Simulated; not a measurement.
# SrSb2Se6, a composed functional: a self-consistent calculation at fixed positions

Program: an electronic-structure code (development build), plane waves with its own PAW datasets. The cell is a known structure type with other elements put in, then strained and with its atoms displaced. It was generated, and needn't be a real material.

## Input

Lengths are in Å, energies in eV and positions fractional. Keys for the starting density, mixing and convergence are left out.

```yaml
crystal:
  lattice:
    - [3.177601, 5.558336, 0.009571]
    - [-3.29492, 5.62607, 0.003383]
    - [0.006297, 0.007612, 6.442526]
  atoms:
    - { symbol: Sr, position: [0.96659, 0.060633, 0.967172] }
    - { symbol: Sb, position: [0.36492, 0.313966, 0.46268] }
    - { symbol: Sb, position: [0.680998, 0.666136, 0.487235] }
    - { symbol: Se, position: [0.368032, 0.65578, 0.307551] }
    - { symbol: Se, position: [0.969334, 0.387407, 0.302338] }
    - { symbol: Se, position: [0.655115, 0.948137, 0.253853] }
    - { symbol: Se, position: [0.989259, 0.660164, 0.684411] }
    - { symbol: Se, position: [0.622896, 0.377503, 0.684691] }
    - { symbol: Se, position: [0.440931, 0.968057, 0.689814] }
kpoints:
  mp_grid: { grid: [3, 3, 3], shift: [0.5, 0.5, 0.5] }
magnetization:
  spin_polarized: false
scf:
  occupations: { method: gaussian, width: 0.1077 }
  lower_state_search: "off"
hamiltonian:
  pseudopotentials: { kind: paw }
  xc: { exchange: r2scan, correlation: pbesol }
basis:
  ecutwfc: 500
```

## Result

- Free energy: -49481.3092 eV per cell, -5497.9232 eV per atom (its zero depends on the PAW datasets)
- Energy extrapolated to zero smearing: -49481.3092 eV per cell
- Valence electrons: 136
- k-points at the start of the run: 14
- Spin: not polarised

Electrons near each atom are the smooth valence density's integral over a sphere (radii in Å: Sr 1.40, Sb 1.40, Se 1.40). The spheres may overlap, only waves up to 11 Å⁻¹ are summed, and the values aren't ionic charges.

| Atom | Electrons |
|---|---|
| Sr 1 | 8.00 |
| Sb 2 | 13.35 |
| Sb 3 | 14.17 |
| Se 4 | 15.38 |
| Se 5 | 15.54 |
| Se 6 | 15.39 |
| Se 7 | 15.31 |
| Se 8 | 15.46 |
| Se 9 | 15.50 |

Long-wave Fourier components of the smooth valence density, as its integral over the cell times exp(-iG·r), in electrons:

| h k l | d, Å | Re | Im |
|---|---|---|---|
| 0 0 1 | 6.442 | -44.9 | -4.06 |
| 0 1 0 | 5.653 | -13.2 | 8.64 |
| 1 1 0 | 5.591 | -17.2 | -1.12 |
| 1 0 0 | 5.551 | -18.8 | 13.2 |
| 0 1 -1 | 4.250 | 21.6 | -8.20 |
| 0 1 1 | 4.248 | 23.6 | -1.50 |
| 1 1 1 | 4.228 | 12.2 | 4.06 |
| 1 1 -1 | 4.218 | 22.0 | -3.07 |
| 1 0 1 | 4.211 | 17.7 | -1.67 |
| 1 0 -1 | 4.199 | 21.6 | 0.65 |
| 1 2 0 | 3.260 | -14.1 | -4.25 |
| 1 -1 0 | 3.236 | -9.98 | 3.44 |
| 0 0 2 | 3.221 | -30.7 | -1.87 |
| 2 1 0 | 3.201 | -0.64 | -6.66 |

This state isn't known to be the ground state.
